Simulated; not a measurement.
# Ga2Na2As4K4, PBE: a self-consistent calculation at fixed positions

Program: an electronic-structure code (development build), plane waves with its own PAW datasets. The cell is strained, with displaced atoms. It was generated, and needn't be a real material.

## Input

Lengths are in Å, energies in eV and positions fractional. Keys for the starting density, mixing and convergence are left out.

```yaml
crystal:
  lattice:
    - [-0.122565, -0.023293, 6.581352]
    - [6.788405, 0.009167, -0.125539]
    - [3.465566, 7.52726, -3.379683]
  atoms:
    - { symbol: Ga, position: [0.746441, 0.491943, 0.994683] }
    - { symbol: Ga, position: [0.257598, 0.508063, 0.97694] }
    - { symbol: Na, position: [0.270946, 0.988792, 0.018319] }
    - { symbol: Na, position: [0.750842, 0.01188, 0.988627] }
    - { symbol: As, position: [0.610938, 0.603694, 0.186388] }
    - { symbol: As, position: [0.418594, 0.374646, 0.818444] }
    - { symbol: As, position: [0.913193, 0.81904, 0.802124] }
    - { symbol: As, position: [0.096338, 0.201949, 0.186564] }
    - { symbol: K, position: [0.831916, 0.398804, 0.658101] }
    - { symbol: K, position: [0.148755, 0.577565, 0.347663] }
    - { symbol: K, position: [0.700305, 0.094373, 0.351192] }
    - { symbol: K, position: [0.332819, 0.922407, 0.658992] }
kpoints:
  mp_grid: { grid: [3, 3, 3], shift: [0.5, 0.0, 0.0] }
magnetization:
  spin_polarized: false
scf:
  occupations: { method: fermi_dirac }
  lower_state_search: "off"
hamiltonian:
  pseudopotentials: { kind: paw }
  xc: pbe
basis:
  ecutwfc: 420
```

## Result

- Free energy: -36120.3036 eV per cell, -3010.0253 eV per atom (its zero depends on the PAW datasets)
- Energy extrapolated to zero smearing: -36120.3025 eV per cell
- Valence electrons: 140
- k-points at the start of the run: 14
- Spin: not polarised

Electrons near each atom are the smooth valence density's integral over a sphere (radii in Å: Ga 1.40, Na 1.40, As 1.40, K 1.40). The spheres may overlap, only waves up to 11 Å⁻¹ are summed, and the values aren't ionic charges.

| Atom | Electrons |
|---|---|
| Ga 1 | 12.02 |
| Ga 2 | 11.95 |
| Na 3 | 8.34 |
| Na 4 | 8.37 |
| As 5 | 14.08 |
| As 6 | 14.15 |
| As 7 | 14.01 |
| As 8 | 14.04 |
| K 9 | 7.83 |
| K 10 | 7.84 |
| K 11 | 7.86 |
| K 12 | 7.83 |

Long-wave Fourier components of the smooth valence density, as its integral over the cell times exp(-iG·r), in electrons:

| h k l | d, Å | Re | Im |
|---|---|---|---|
| 0 0 1 | 7.511 | 44.3 | 2.37 |
| 0 1 1 | 6.189 | -19.1 | 0.54 |
| 0 1 0 | 6.178 | -17.6 | -3.67 |
| 1 0 -1 | 6.041 | -4.80 | 1.56 |
| 1 0 0 | 6.010 | 0.84 | 2.61 |
| 1 -1 -1 | 4.813 | 3.06 | -1.15 |
| 1 1 0 | 4.638 | 4.46 | 0.04 |
| 1 -1 -2 | 4.065 | -19.7 | 3.19 |
| 1 -1 0 | 4.040 | 19.1 | -2.28 |
| 0 1 2 | 4.034 | -2.93 | -3.88 |
| 0 1 -1 | 4.024 | -3.82 | -2.05 |
| 1 0 -2 | 3.998 | -4.01 | -0.71 |
| 1 0 1 | 3.971 | -2.66 | -2.47 |
| 1 1 -1 | 3.952 | 26.6 | -3.43 |

This state isn't known to be the ground state.
